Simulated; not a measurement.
# C2SIr2, HSE06: a self-consistent calculation at fixed positions

Program: an electronic-structure code (development build), plane waves with its own PAW datasets. The cell is a known structure type with other elements put in, then strained and with its atoms displaced. It was generated, and needn't be a real material.

## Input

Lengths are in Å, energies in eV and positions fractional. Keys for the starting density, mixing and convergence are left out.

```yaml
crystal:
  lattice:
    - [1.640259, 2.815581, -0.001384]
    - [-1.686262, 2.842141, 0.028949]
    - [-0.052861, 0.027735, 5.792167]
  atoms:
    - { symbol: C, position: [0.314023, 0.364502, 0.293002] }
    - { symbol: C, position: [0.695256, 0.64949, 0.70025] }
    - { symbol: S, position: [0.991157, 0.003704, 0.003197] }
    - { symbol: Ir, position: [0.37816, 0.278656, 0.630159], spin: 1.0 }
    - { symbol: Ir, position: [0.619614, 0.672634, 0.378732], spin: 1.0 }
kpoints:
  mp_grid: { grid: [6, 6, 3], shift: [0, 0, 0] }
magnetization:
  spin_polarized: true
scf:
  occupations: { method: fermi_dirac }
hamiltonian:
  pseudopotentials: { kind: paw }
  xc: hse06
basis:
  ecutwfc: 420
```

## Result

- Free energy: -25267.2058 eV per cell, -5053.4412 eV per atom (its zero depends on the PAW datasets)
- Energy extrapolated to zero smearing: -25267.1747 eV per cell
- Valence electrons: 48
- k-points at the start of the run: 56
- Spin: collinear
- Total spin moment of the cell: about 0.7 μB

Electrons near each atom are the smooth valence density's integral over a sphere (radii in Å: C 1.06, S 1.32, Ir 1.40). The spheres may overlap, only waves up to 11 Å⁻¹ are summed, and the values aren't ionic charges. The spin moments are the program's own, from other spheres that don't overlap.

| Atom | Electrons | Spin moment, μB |
|---|---|---|
| C 1 | 4.35 | 0.05 |
| C 2 | 4.47 | 0.05 |
| S 3 | 5.16 | 0.33 |
| Ir 4 | 17.47 | 0.05 |
| Ir 5 | 17.55 | 0.06 |

Long-wave Fourier components of the smooth valence density, as its integral over the cell times exp(-iG·r), in electrons:

| h k l | d, Å | Re | Im |
|---|---|---|---|
| 0 0 1 | 5.791 | -17.6 | 0.44 |
| 0 0 2 | 2.896 | -1.34 | -0.23 |
| 0 1 0 | 2.887 | -6.57 | -0.91 |
| 1 0 0 | 2.847 | -13.0 | 0.07 |
| 1 1 0 | 2.829 | -7.46 | -1.04 |
| 0 1 1 | 2.605 | 14.9 | 1.90 |
| 1 0 -1 | 2.566 | 6.09 | -0.03 |
| 0 1 -1 | 2.563 | -1.79 | -1.54 |
| 1 1 1 | 2.551 | -0.33 | -0.92 |
| 1 0 1 | 2.544 | 15.4 | -0.28 |
| 1 1 -1 | 2.532 | 14.4 | 3.27 |
| 0 1 2 | 2.066 | -8.09 | -1.22 |
| 1 0 -2 | 2.041 | 8.34 | 0.64 |
| 1 1 2 | 2.033 | 11.3 | 1.12 |

This state isn't known to be the ground state.
